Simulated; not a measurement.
# Hf2Si2Se2AgNd, PBE: a self-consistent calculation at fixed positions

Program: an electronic-structure code (development build), plane waves with its own PAW datasets. The cell is a stack of two films. It was generated, and needn't be a real material.

## Input

Lengths are in Å, energies in eV and positions fractional. Keys for the starting density, mixing and convergence are left out.

```yaml
crystal:
  lattice:
    - [3.562961, -0.037171, 0.03216]
    - [0.037171, -3.506353, -0.003156]
    - [0.114679, 0.011253, 13.012551]
  atoms:
    - { symbol: Hf, position: [0.474637, 0.282591, 0.070992] }
    - { symbol: Hf, position: [0.087934, 0.684705, 0.389139] }
    - { symbol: Si, position: [0.999717, 0.207575, 0.546235] }
    - { symbol: Si, position: [0.554267, 0.70464, 0.543662] }
    - { symbol: Se, position: [0.501211, 0.299469, 0.308514] }
    - { symbol: Se, position: [0.94434, 0.747201, 0.150037] }
    - { symbol: Ag, position: [0.819975, 0.296905, 0.750078] }
    - { symbol: Nd, position: [0.300322, 0.7672, 0.878599] }
kpoints:
  mp_grid: { grid: [5, 5, 2], shift: [0.0, 0.0, 0.0] }
magnetization:
  spin_polarized: false
scf:
  occupations: { method: fermi_dirac }
  lower_state_search: "off"
hamiltonian:
  pseudopotentials: { kind: paw }
  xc: pbe
basis:
  ecutwfc: 420
```

## Result

- Free energy: -58573.7276 eV per cell, -7321.7159 eV per atom (its zero depends on the PAW datasets)
- Energy extrapolated to zero smearing: -58573.4045 eV per cell
- Valence electrons: 125
- k-points at the start of the run: 26
- Spin: not polarised

Electrons near each atom are the smooth valence density's integral over a sphere (radii in Å: Hf 1.40, Si 1.40, Se 1.40, Ag 1.40, Nd 1.40). The spheres may overlap, only waves up to 11 Å⁻¹ are summed, and the values aren't ionic charges.

| Atom | Electrons |
|---|---|
| Hf 1 | 24.04 |
| Hf 2 | 24.41 |
| Si 3 | 3.59 |
| Si 4 | 3.56 |
| Se 5 | 15.49 |
| Se 6 | 15.26 |
| Ag 7 | 18.10 |
| Nd 8 | 11.65 |

Long-wave Fourier components of the smooth valence density, as its integral over the cell times exp(-iG·r), in electrons:

| h k l | d, Å | Re | Im |
|---|---|---|---|
| 0 0 1 | 13.011 | 9.42 | -24.5 |
| 0 0 2 | 6.505 | -7.83 | 9.12 |
| 0 0 3 | 4.337 | 5.41 | -41.9 |
| 1 0 0 | 3.562 | 0.25 | -3.18 |
| 0 1 0 | 3.506 | -18.7 | -6.31 |
| 1 0 1 | 3.451 | -32.2 | 5.65 |
| 1 0 -1 | 3.420 | -8.20 | -2.52 |
| 0 1 -1 | 3.387 | -6.08 | -20.0 |
| 0 1 1 | 3.383 | 14.3 | -6.90 |
| 0 0 4 | 3.253 | -21.8 | -17.8 |
| 1 0 2 | 3.148 | 8.51 | -7.47 |
| 1 0 -2 | 3.101 | -26.1 | -25.2 |
| 0 1 -2 | 3.089 | 21.2 | 14.7 |
| 0 1 2 | 3.083 | -15.6 | 3.49 |

This state isn't known to be the ground state.
